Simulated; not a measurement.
# FeSc2C4, BLYP: a self-consistent calculation at fixed positions

Program: an electronic-structure code (development build), plane waves with its own PAW datasets. The cell is a crystal's, with a point defect. It was generated, and needn't be a real material.

## Input

Lengths are in Å, energies in eV and positions fractional. Keys for the starting density, mixing and convergence are left out.

```yaml
crystal:
  lattice:
    - [0.104024, 4.266467, -0.025735]
    - [3.255429, 0.079978, 0.032262]
    - [1.621809, 2.208743, -6.251827]
  atoms:
    - { symbol: Fe, position: [0.010007, 0.452195, 0.989283] }
    - { symbol: Sc, position: [0.495444, 0.9885, 0.00364] }
    - { symbol: Sc, position: [0.202342, 0.126569, 0.641519] }
    - { symbol: C, position: [0.471438, 0.661117, 0.760395] }
    - { symbol: C, position: [0.771613, 0.647181, 0.773288] }
    - { symbol: C, position: [0.56413, 0.39668, 0.247257] }
    - { symbol: C, position: [0.216012, 0.415133, 0.250676] }
kpoints:
  mp_grid: { grid: [5, 6, 3], shift: [0.5, 0.5, 0.5] }
magnetization:
  spin_polarized: false
scf:
  occupations: { method: fermi_dirac }
  lower_state_search: "off"
hamiltonian:
  pseudopotentials: { kind: paw }
  xc: blyp
basis:
  ecutwfc: 420
```

## Result

- Free energy: -9776.6485 eV per cell, -1396.6641 eV per atom (its zero depends on the PAW datasets)
- Energy extrapolated to zero smearing: -9776.5683 eV per cell
- Valence electrons: 54
- k-points at the start of the run: 45
- Spin: not polarised

Electrons near each atom are the smooth valence density's integral over a sphere (radii in Å: Fe 1.40, Sc 1.40, C 1.06). The spheres may overlap, only waves up to 11 Å⁻¹ are summed, and the values aren't ionic charges.

| Atom | Electrons |
|---|---|
| Fe 1 | 16.22 |
| Sc 2 | 10.22 |
| Sc 3 | 9.87 |
| C 4 | 4.45 |
| C 5 | 4.41 |
| C 6 | 3.88 |
| C 7 | 3.87 |

Long-wave Fourier components of the smooth valence density, as its integral over the cell times exp(-iG·r), in electrons:

| h k l | d, Å | Re | Im |
|---|---|---|---|
| 0 0 1 | 6.254 | 19.0 | 7.98 |
| 1 0 1 | 4.050 | 5.40 | 6.42 |
| 1 0 0 | 4.019 | 3.03 | -7.75 |
| 0 1 0 | 3.163 | -6.88 | -6.23 |
| 0 1 1 | 3.132 | -10.7 | 4.32 |
| 0 0 2 | 3.127 | 6.99 | -3.98 |
| 1 0 2 | 2.999 | 1.77 | -0.06 |
| 1 0 -1 | 2.962 | 2.13 | 1.14 |
| 1 1 1 | 2.649 | -5.75 | -3.78 |
| 0 1 -1 | 2.589 | -4.84 | -3.11 |
| 0 1 2 | 2.540 | -3.86 | -8.62 |
| 1 -1 0 | 2.526 | -6.53 | 1.97 |
| 1 1 0 | 2.446 | -17.3 | -8.08 |
| 1 1 2 | 2.432 | -18.3 | -0.46 |

This state isn't known to be the ground state.
